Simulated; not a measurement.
# SrB6, a composed functional: a self-consistent calculation at fixed positions

Program: an electronic-structure code (development build), plane waves with its own PAW datasets. The cell is a known structure type with other elements put in, at an estimated volume, with no exact symmetry. It was generated, and needn't be a real material.

## Input

Lengths are in Å, energies in eV and positions fractional. Keys for the starting density, mixing and convergence are left out.

```yaml
crystal:
  lattice:
    - [4.0958682, 0.14217823, -0.02135624]
    - [0.14217823, 4.24433293, -0.06395496]
    - [-0.02135624, -0.06395496, 4.28854975]
  atoms:
    - { symbol: Sr, position: [0.020056, 0.97412, 0.966032] }
    - { symbol: B, position: [0.490347, 0.483842, 0.265839] }
    - { symbol: B, position: [0.533022, 0.440801, 0.812909] }
    - { symbol: B, position: [0.180409, 0.459257, 0.502747] }
    - { symbol: B, position: [0.79725, 0.512364, 0.469886] }
    - { symbol: B, position: [0.502099, 0.205375, 0.452276] }
    - { symbol: B, position: [0.494172, 0.754212, 0.542534] }
kpoints:
  mp_grid: { grid: [5, 4, 4], shift: [0.5, 0.0, 0.5] }
magnetization:
  spin_polarized: false
scf:
  occupations: { method: fermi_dirac, width: 0.0188 }
  lower_state_search: "off"
hamiltonian:
  pseudopotentials: { kind: paw }
  xc: { exchange: r2scan, correlation: pbe }
basis:
  ecutwfc: 500
```

## Result

- Free energy: -4494.7510 eV per cell, -642.1073 eV per atom (its zero depends on the PAW datasets)
- Energy extrapolated to zero smearing: -4494.7510 eV per cell
- Valence electrons: 28
- k-points at the start of the run: 40
- Spin: not polarised

Electrons near each atom are the smooth valence density's integral over a sphere (radii in Å: Sr 1.40, B 1.15). The spheres may overlap, only waves up to 11 Å⁻¹ are summed, and the values aren't ionic charges.

| Atom | Electrons |
|---|---|
| Sr 1 | 8.05 |
| B 2 | 4.16 |
| B 3 | 3.11 |
| B 4 | 3.67 |
| B 5 | 3.91 |
| B 6 | 3.69 |
| B 7 | 3.57 |

Long-wave Fourier components of the smooth valence density, as its integral over the cell times exp(-iG·r), in electrons:

| h k l | d, Å | Re | Im |
|---|---|---|---|
| 0 0 1 | 4.287 | -1.32 | 0.78 |
| 0 1 0 | 4.236 | -1.18 | -0.21 |
| 1 0 0 | 4.089 | -0.47 | -0.45 |
| 0 1 -1 | 3.058 | 7.25 | -0.68 |
| 1 1 0 | 3.047 | 5.78 | 0.35 |
| 1 0 -1 | 2.972 | 5.68 | -1.63 |
| 0 1 1 | 2.970 | 5.81 | 2.10 |
| 1 0 1 | 2.946 | 5.74 | 0.68 |
| 1 -1 0 | 2.847 | 5.51 | -1.96 |
| 1 1 -1 | 2.517 | 4.87 | -0.35 |
| 1 1 1 | 2.452 | 5.37 | 1.10 |
| 1 -1 1 | 2.387 | 3.88 | -0.65 |
| 1 -1 -1 | 2.357 | 4.02 | -1.57 |
| 0 0 2 | 2.143 | 3.74 | 2.11 |

This state isn't known to be the ground state.
